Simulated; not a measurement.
# WC, r2SCAN: a self-consistent calculation at fixed positions

Program: an electronic-structure code (development build), plane waves with its own PAW datasets. The cell matches entry 2100642 of the Crystallography Open Database, at 1.046 times its volume per atom.

## Input

Lengths are in Å, energies in eV and positions fractional. Keys for the starting density, mixing and convergence are left out.

```yaml
crystal:
  lattice:
    - [2.93939407, 0.0, 0.0]
    - [-1.46969704, 2.54559038, 0.0]
    - [0.0, 0.0, 2.88143848]
  atoms:
    - { symbol: W, position: [0.0, 0.0, 0.0] }
    - { symbol: C, position: [0.6667, 0.3333, 0.5] }
kpoints:
  mp_grid: { grid: [7, 7, 6], shift: [0.0, 0.0, 0.5] }
magnetization:
  spin_polarized: false
scf:
  occupations: { method: fermi_dirac }
  lower_state_search: "off"
hamiltonian:
  pseudopotentials: { kind: paw }
  xc: r2scan
basis:
  ecutwfc: 500
```

## Result

- Free energy: -10649.2981 eV per cell, -5324.6490 eV per atom (its zero depends on the PAW datasets)
- Energy extrapolated to zero smearing: -10649.2940 eV per cell
- Valence electrons: 18
- k-points at the start of the run: 48
- Spin: not polarised

Electrons near each atom are the smooth valence density's integral over a sphere (radii in Å: W 1.40, C 1.06). The spheres may overlap, only waves up to 11 Å⁻¹ are summed, and the values aren't ionic charges.

| Atom | Electrons |
|---|---|
| W 1 | 12.82 |
| C 2 | 4.03 |

Long-wave Fourier components of the smooth valence density, as its integral over the cell times exp(-iG·r), in electrons:

| h k l | d, Å | Re | Im |
|---|---|---|---|
| 0 0 1 | 2.881 | 4.70 | 0.00 |
| 0 1 0 | 2.546 | 4.93 | -1.64 |
| 1 0 0 | 2.546 | 4.93 | 1.64 |
| 1 -1 0 | 2.546 | 4.93 | -1.64 |
| 0 1 1 | 1.908 | 4.03 | 0.95 |
| 0 1 -1 | 1.908 | 4.03 | 0.95 |
| 1 0 1 | 1.908 | 4.03 | -0.95 |
| 1 0 -1 | 1.908 | 4.03 | -0.95 |
| 1 -1 1 | 1.908 | 4.03 | 0.95 |
| 1 -1 -1 | 1.908 | 4.03 | 0.95 |
| 1 1 0 | 1.470 | 2.14 | 0.00 |
| 1 -2 0 | 1.470 | 2.14 | 0.00 |
| 2 -1 0 | 1.470 | 2.14 | 0.00 |
| 0 0 2 | 1.441 | 1.98 | 0.00 |

This state isn't known to be the ground state.
